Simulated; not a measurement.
# Rb3Sc3S6, r2SCAN: a self-consistent calculation at fixed positions

Program: an electronic-structure code (development build), plane waves with its own PAW datasets. The cell is a slab in vacuum. It was generated, and needn't be a real material.

## Input

Lengths are in Å, energies in eV and positions fractional. Keys for the starting density, mixing and convergence are left out.

```yaml
crystal:
  lattice:
    - [4.033303, 0.0, 0.0]
    - [0.106159, -7.86736, 0.0]
    - [0.0, 0.0, 21.289891]
  atoms:
    - { symbol: Rb, position: [0.877099, 0.973216, 0.034206] }
    - { symbol: Rb, position: [0.394823, 0.842924, 0.192596] }
    - { symbol: Rb, position: [0.914186, 0.725639, 0.345974] }
    - { symbol: Sc, position: [0.376814, 0.467385, 0.037609] }
    - { symbol: Sc, position: [0.893559, 0.347494, 0.193064] }
    - { symbol: Sc, position: [0.400367, 0.223753, 0.343167] }
    - { symbol: S, position: [0.886472, 0.605621, 0.107789] }
    - { symbol: S, position: [0.398062, 0.473648, 0.261279] }
    - { symbol: S, position: [0.910662, 0.363421, 0.416888] }
    - { symbol: S, position: [0.406425, 0.221746, 0.120448] }
    - { symbol: S, position: [0.905408, 0.082454, 0.276596] }
    - { symbol: S, position: [0.411759, 0.955355, 0.4242] }
kpoints:
  mp_grid: { grid: [5, 3, 1], shift: [0.0, 0.0, 0.0] }
magnetization:
  spin_polarized: false
scf:
  occupations: { method: cold, width: 0.2462 }
  lower_state_search: "off"
hamiltonian:
  pseudopotentials: { kind: paw }
  xc: r2scan
basis:
  ecutwfc: 500
```

## Result

- Free energy: -21705.1844 eV per cell, -1808.7654 eV per atom (its zero depends on the PAW datasets)
- Energy extrapolated to zero smearing: -21705.1798 eV per cell
- Valence electrons: 96
- k-points at the start of the run: 8
- Spin: not polarised

Electrons near each atom are the smooth valence density's integral over a sphere (radii in Å: Rb 1.40, Sc 1.40, S 1.32). The spheres may overlap, only waves up to 11 Å⁻¹ are summed, and the values aren't ionic charges.

| Atom | Electrons |
|---|---|
| Rb 1 | 7.46 |
| Rb 2 | 7.49 |
| Rb 3 | 7.49 |
| Sc 4 | 9.22 |
| Sc 5 | 9.30 |
| Sc 6 | 9.29 |
| S 7 | 5.33 |
| S 8 | 5.37 |
| S 9 | 5.07 |
| S 10 | 5.35 |
| S 11 | 5.35 |
| S 12 | 5.01 |

Long-wave Fourier components of the smooth valence density, as its integral over the cell times exp(-iG·r), in electrons:

| h k l | d, Å | Re | Im |
|---|---|---|---|
| 0 0 1 | 21.290 | 11.9 | -64.2 |
| 0 0 2 | 10.645 | -7.59 | -2.21 |
| 0 1 0 | 7.867 | -5.35 | -12.6 |
| 0 1 1 | 7.380 | -17.1 | 4.68 |
| 0 1 -1 | 7.380 | 2.53 | -2.35 |
| 0 0 3 | 7.097 | 11.8 | -15.6 |
| 0 1 2 | 6.327 | 1.81 | 11.3 |
| 0 1 -2 | 6.327 | -1.43 | -3.19 |
| 0 0 4 | 5.322 | -4.20 | -6.00 |
| 0 1 3 | 5.269 | 1.70 | 0.27 |
| 0 1 -3 | 5.269 | 1.90 | -2.21 |
| 0 1 4 | 4.408 | 0.03 | 2.88 |
| 0 1 -4 | 4.408 | -0.04 | -0.71 |
| 0 0 5 | 4.258 | 11.1 | -3.86 |

This state isn't known to be the ground state.
